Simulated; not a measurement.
# As4Pa2, r2SCAN +U: a self-consistent calculation at fixed positions

Program: an electronic-structure code (development build), plane waves with its own PAW datasets. The cell is strained, with displaced atoms. It was generated, and needn't be a real material.

## Input

Lengths are in Å, energies in eV and positions fractional. Keys for the starting density, mixing and convergence are left out.

```yaml
crystal:
  lattice:
    - [3.98022, -0.007255, 0.003831]
    - [-0.007255, 3.980499, 0.016729]
    - [0.007846, 0.034264, 8.144592]
  atoms:
    - { symbol: As, position: [0.015564, 0.53505, 0.302438] }
    - { symbol: As, position: [0.487468, 0.959583, 0.693052] }
    - { symbol: As, position: [0.98287, 0.005008, 0.988212] }
    - { symbol: As, position: [0.519372, 0.518653, 0.012905] }
    - { symbol: Pa, position: [0.981757, 0.492242, 0.74194] }
    - { symbol: Pa, position: [0.533836, 0.012457, 0.273326] }
kpoints:
  mp_grid: { grid: [5, 5, 3], shift: [0.5, 0.0, 0.0] }
magnetization:
  spin_polarized: false
scf:
  occupations: { method: fermi_dirac }
  lower_state_search: "off"
hamiltonian:
  pseudopotentials: { kind: paw }
  xc: r2scan
  hubbard:
    projectors: all-electron-ortho-atomic
    sites: [{ species: Pa, l: f, u_eff: 6.25 }]
basis:
  ecutwfc: 500
```

## Result

- Free energy: -46770.7539 eV per cell, -7795.1256 eV per atom (its zero depends on the PAW datasets)
- Energy extrapolated to zero smearing: -46770.6990 eV per cell
- Valence electrons: 86
- k-points at the start of the run: 38
- Spin: not polarised

Electrons near each atom are the smooth valence density's integral over a sphere (radii in Å: As 1.40, Pa 1.40). The spheres may overlap, only waves up to 11 Å⁻¹ are summed, and the values aren't ionic charges.

| Atom | Electrons |
|---|---|
| As 1 | 14.43 |
| As 2 | 14.42 |
| As 3 | 14.32 |
| As 4 | 14.29 |
| Pa 5 | 9.62 |
| Pa 6 | 9.58 |

Eigenvalues of the Hubbard occupation matrices (for one spin):

- Pa 5 5f: 0.03 0.04 0.04 0.05 0.08 0.13 0.14
- Pa 6 5f: 0.03 0.03 0.04 0.05 0.07 0.13 0.17

Long-wave Fourier components of the smooth valence density, as its integral over the cell times exp(-iG·r), in electrons:

| h k l | d, Å | Re | Im |
|---|---|---|---|
| 0 0 1 | 8.144 | 16.4 | -0.13 |
| 0 0 2 | 4.072 | -8.81 | 0.67 |
| 0 1 0 | 3.980 | -0.04 | 5.72 |
| 1 0 0 | 3.980 | 0.12 | 2.87 |
| 0 1 1 | 3.588 | -1.12 | 9.61 |
| 1 0 1 | 3.579 | 1.28 | -4.62 |
| 1 0 -1 | 3.573 | 0.50 | 10.7 |
| 0 1 -1 | 3.564 | -0.39 | -11.2 |
| 0 1 2 | 2.858 | 1.24 | -9.99 |
| 1 0 2 | 2.849 | -0.58 | 16.2 |
| 1 0 -2 | 2.844 | -0.42 | -11.8 |
| 0 1 -2 | 2.835 | 0.01 | 5.46 |
| 1 -1 0 | 2.820 | -7.69 | 2.08 |
| 1 1 0 | 2.809 | -6.86 | -1.21 |

This state isn't known to be the ground state.
